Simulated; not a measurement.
# Ge2Cr4O8, r2SCAN: a self-consistent calculation at fixed positions

Program: an electronic-structure code (development build), plane waves with its own PAW datasets. The cell is a known structure type with other elements put in, then strained and with its atoms displaced. It was generated, and needn't be a real material.

## Input

Lengths are in Å, energies in eV and positions fractional. Keys for the starting density, mixing and convergence are left out.

```yaml
crystal:
  lattice:
    - [-0.027224, 4.433958, 4.294566]
    - [4.201464, 0.057155, 4.210187]
    - [4.23127, 4.379385, 0.027349]
  atoms:
    - { symbol: Ge, position: [0.13731, 0.133529, 0.078805] }
    - { symbol: Ge, position: [0.869018, 0.865377, 0.877233] }
    - { symbol: Cr, position: [0.513203, 0.482934, 0.482749] }
    - { symbol: Cr, position: [0.013052, 0.528793, 0.481893] }
    - { symbol: Cr, position: [0.53435, 0.474074, 0.006657] }
    - { symbol: Cr, position: [0.531545, 0.005974, 0.499209] }
    - { symbol: O, position: [0.266024, 0.275578, 0.26533] }
    - { symbol: O, position: [0.339362, 0.697165, 0.717821] }
    - { symbol: O, position: [0.203561, 0.268358, 0.752474] }
    - { symbol: O, position: [0.763053, 0.278558, 0.739231] }
    - { symbol: O, position: [0.713137, 0.26163, 0.262012] }
    - { symbol: O, position: [0.765021, 0.714434, 0.708767] }
    - { symbol: O, position: [0.257487, 0.729821, 0.276656] }
    - { symbol: O, position: [0.70857, 0.720841, 0.321323] }
kpoints:
  mp_grid: { grid: [4, 4, 4], shift: [0.5, 0.0, 0.5] }
magnetization:
  spin_polarized: false
scf:
  occupations: { method: gaussian, width: 0.0407 }
  lower_state_search: "off"
hamiltonian:
  pseudopotentials: { kind: paw }
  xc: r2scan
basis:
  ecutwfc: 500
```

## Result

- Free energy: -26679.9399 eV per cell, -1905.7100 eV per atom (its zero depends on the PAW datasets)
- Energy extrapolated to zero smearing: -26679.9344 eV per cell
- Valence electrons: 132
- k-points at the start of the run: 32
- Spin: not polarised

Electrons near each atom are the smooth valence density's integral over a sphere (radii in Å: Ge 1.40, Cr 1.40, O 0.95). The spheres may overlap, only waves up to 11 Å⁻¹ are summed, and the values aren't ionic charges.

| Atom | Electrons |
|---|---|
| Ge 1 | 13.85 |
| Ge 2 | 12.76 |
| Cr 3 | 14.19 |
| Cr 4 | 14.38 |
| Cr 5 | 13.91 |
| Cr 6 | 13.88 |
| O 7 | 5.66 |
| O 8 | 5.67 |
| O 9 | 5.90 |
| O 10 | 5.71 |
| O 11 | 5.84 |
| O 12 | 5.84 |
| O 13 | 5.74 |
| O 14 | 5.74 |

Long-wave Fourier components of the smooth valence density, as its integral over the cell times exp(-iG·r), in electrons:

| h k l | d, Å | Re | Im |
|---|---|---|---|
| 1 0 0 | 5.007 | -11.2 | 5.19 |
| 1 1 1 | 4.963 | 13.1 | -8.76 |
| 0 0 1 | 4.924 | -11.5 | -0.21 |
| 0 1 0 | 4.877 | -14.9 | -1.76 |
| 1 0 1 | 4.377 | 1.86 | 1.71 |
| 1 1 0 | 4.237 | -1.46 | 1.43 |
| 0 1 1 | 4.230 | 3.04 | -4.86 |
| 2 1 1 | 3.085 | -19.1 | 0.15 |
| 1 1 2 | 3.043 | -20.0 | -1.00 |
| 1 -1 0 | 3.040 | 19.9 | -1.65 |
| 1 0 -1 | 3.014 | 20.9 | -7.42 |
| 0 1 -1 | 3.006 | 19.4 | -8.92 |
| 1 2 1 | 2.974 | -20.4 | -3.76 |
| 2 0 1 | 2.645 | -30.1 | 0.72 |

This state isn't known to be the ground state.
